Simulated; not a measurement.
# P4S4Hg6, PBE: a self-consistent calculation at fixed positions

Program: an electronic-structure code (development build), plane waves with its own PAW datasets. The cell is a crystal's, with a point defect. It was generated, and needn't be a real material.

## Input

Lengths are in Å, energies in eV and positions fractional. Keys for the starting density, mixing and convergence are left out.

```yaml
crystal:
  lattice:
    - [-4.378852, 4.010383, 4.256319]
    - [4.381284, -4.041566, 4.289934]
    - [4.350944, 4.013658, -4.287502]
  atoms:
    - { symbol: P, position: [0.020049, 0.065508, 0.024337] }
    - { symbol: P, position: [0.447885, 0.020642, 0.424984] }
    - { symbol: P, position: [0.53057, 0.531975, 0.08137] }
    - { symbol: P, position: [0.064559, 0.51546, 0.560869] }
    - { symbol: S, position: [0.529297, 0.488182, 0.501062] }
    - { symbol: S, position: [0.513185, 0.034456, 0.00284] }
    - { symbol: Hg, position: [0.998367, 0.570613, 0.05995] }
    - { symbol: S, position: [0.023465, 0.962111, 0.516748] }
    - { symbol: Hg, position: [0.255964, 0.558242, 0.279962] }
    - { symbol: Hg, position: [0.721278, 0.936636, 0.212683] }
    - { symbol: Hg, position: [0.303847, 0.266502, 0.535097] }
    - { symbol: S, position: [0.237586, 0.789313, 0.971392] }
    - { symbol: Hg, position: [0.614932, 0.311204, 0.252999] }
    - { symbol: Hg, position: [0.911032, 0.198146, 0.703051] }
kpoints:
  mp_grid: { grid: [3, 3, 3], shift: [0.5, 0.5, 0.0] }
magnetization:
  spin_polarized: false
scf:
  occupations: { method: fermi_dirac }
  lower_state_search: "off"
hamiltonian:
  pseudopotentials: { kind: paw }
  xc: pbe
basis:
  ecutwfc: 420
```

## Result

- Free energy: -89490.9603 eV per cell, -6392.2114 eV per atom (its zero depends on the PAW datasets)
- Energy extrapolated to zero smearing: -89490.8205 eV per cell
- Valence electrons: 164
- k-points at the start of the run: 14
- Spin: not polarised

Electrons near each atom are the smooth valence density's integral over a sphere (radii in Å: P 1.39, S 1.32, Hg 1.40). The spheres may overlap, only waves up to 11 Å⁻¹ are summed, and the values aren't ionic charges.

| Atom | Electrons |
|---|---|
| P 1 | 4.01 |
| P 2 | 4.30 |
| P 3 | 4.34 |
| P 4 | 4.16 |
| S 5 | 5.90 |
| S 6 | 6.38 |
| Hg 7 | 19.58 |
| S 8 | 5.43 |
| Hg 9 | 19.67 |
| Hg 10 | 19.01 |
| Hg 11 | 19.02 |
| S 12 | 5.45 |
| Hg 13 | 19.34 |
| Hg 14 | 18.66 |

Long-wave Fourier components of the smooth valence density, as its integral over the cell times exp(-iG·r), in electrons:

| h k l | d, Å | Re | Im |
|---|---|---|---|
| 0 1 0 | 6.109 | -13.3 | -26.2 |
| 1 0 -1 | 6.106 | 6.16 | -9.46 |
| 1 -1 0 | 5.928 | -10.1 | 17.8 |
| 0 0 1 | 5.889 | -5.34 | -38.7 |
| 0 1 -1 | 5.872 | -19.0 | 14.9 |
| 1 0 0 | 5.828 | 5.18 | -2.44 |
| 1 -1 -1 | 4.366 | -27.5 | -14.2 |
| 1 1 -1 | 4.273 | -46.7 | -1.89 |
| 1 -1 1 | 4.012 | -30.5 | 5.59 |
| 1 -2 0 | 3.512 | 22.1 | 27.3 |
| 2 -1 -1 | 3.502 | -6.99 | 22.1 |
| 1 0 -2 | 3.495 | -3.32 | -14.1 |
| 0 1 1 | 3.487 | 12.4 | 38.2 |
| 0 2 -1 | 3.476 | 6.29 | 18.3 |

This state isn't known to be the ground state.
